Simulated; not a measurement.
# Mn4Ga2O8, PBE +U: a self-consistent calculation at fixed positions

Program: an electronic-structure code (development build), plane waves with its own PAW datasets. The cell is a known structure type with other elements put in, at an estimated volume. It was generated, and needn't be a real material.

## Input

Lengths are in Å, energies in eV and positions fractional. Keys for the starting density, mixing and convergence are left out.

```yaml
crystal:
  lattice:
    - [0.0, 4.3004574, 4.3004574]
    - [4.3004574, 0.0, 4.3004574]
    - [4.3004574, 4.3004574, 0.0]
  atoms:
    - { symbol: Mn, position: [0.625, 0.625, 0.625] }
    - { symbol: Mn, position: [0.125, 0.625, 0.625] }
    - { symbol: Mn, position: [0.625, 0.625, 0.125] }
    - { symbol: Mn, position: [0.625, 0.125, 0.625] }
    - { symbol: Ga, position: [0.0, 0.0, 0.0] }
    - { symbol: Ga, position: [0.25, 0.25, 0.25] }
    - { symbol: O, position: [0.3658, 0.3658, 0.3658] }
    - { symbol: O, position: [0.3474, 0.8842, 0.8842] }
    - { symbol: O, position: [0.3658, 0.3658, 0.9026] }
    - { symbol: O, position: [0.8842, 0.3474, 0.8842] }
    - { symbol: O, position: [0.9026, 0.3658, 0.3658] }
    - { symbol: O, position: [0.8842, 0.8842, 0.8842] }
    - { symbol: O, position: [0.3658, 0.9026, 0.3658] }
    - { symbol: O, position: [0.8842, 0.8842, 0.3474] }
kpoints:
  mp_grid: { grid: [4, 4, 4], shift: [0.0, 0.0, 0.0] }
magnetization:
  spin_polarized: true
scf:
  occupations: { method: fermi_dirac }
hamiltonian:
  pseudopotentials: { kind: paw }
  xc: pbe
  hubbard:
    projectors: all-electron-ortho-atomic
    sites:
      - { species: Mn, l: d, u_eff: 6.09 }
      - { species: O, l: p, u_eff: 2.22 }
basis:
  ecutwfc: 420
```

## Result

- Free energy: -27687.1560 eV per cell, -1977.6540 eV per atom (its zero depends on the PAW datasets)
- Energy extrapolated to zero smearing: -27687.0316 eV per cell
- Valence electrons: 134
- k-points at the start of the run: 36 (the crystal's symmetry wasn't imposed)
- Spin: collinear
- Total spin moment of the cell: about 0.0 μB

Electrons near each atom are the smooth valence density's integral over a sphere (radii in Å: Mn 1.40, Ga 1.40, O 0.95). The spheres may overlap, only waves up to 11 Å⁻¹ are summed, and the values aren't ionic charges. The spin moments are the program's own, from other spheres that don't overlap.

| Atom | Electrons | Spin moment, μB |
|---|---|---|
| Mn 1 | 14.01 | -4.24 |
| Mn 2 | 14.01 | -4.24 |
| Mn 3 | 14.01 | 4.24 |
| Mn 4 | 14.01 | 4.24 |
| Ga 5 | 14.62 | 0.00 |
| Ga 6 | 14.62 | 0.00 |
| O 7 | 5.77 | -0.06 |
| O 8 | 5.77 | -0.06 |
| O 9 | 5.77 | 0.06 |
| O 10 | 5.77 | 0.06 |
| O 11 | 5.77 | -0.06 |
| O 12 | 5.77 | -0.06 |
| O 13 | 5.77 | 0.06 |
| O 14 | 5.77 | 0.06 |

Long-wave Fourier components of the smooth valence density, as its integral over the cell times exp(-iG·r), in electrons:

| h k l | d, Å | Re | Im |
|---|---|---|---|
| 0 0 1 | 4.966 | -4.22 | 4.22 |
| 0 1 0 | 4.966 | -4.22 | 4.22 |
| 1 0 0 | 4.966 | -4.22 | 4.22 |
| 1 1 1 | 4.966 | -4.22 | -4.22 |
| 0 1 -1 | 3.041 | 18.4 | 0.00 |
| 1 0 -1 | 3.041 | 18.4 | 0.00 |
| 1 1 2 | 3.041 | 18.4 | 0.00 |
| 1 2 1 | 3.041 | 18.4 | 0.00 |
| 1 -1 0 | 3.041 | 18.4 | 0.00 |
| 2 1 1 | 3.041 | 18.4 | 0.00 |
| 0 1 2 | 2.593 | 22.2 | 22.2 |
| 0 2 1 | 2.593 | 22.2 | 22.2 |
| 1 0 2 | 2.593 | 22.3 | 22.3 |
| 1 1 -1 | 2.593 | 22.3 | -22.3 |

This state isn't known to be the ground state.
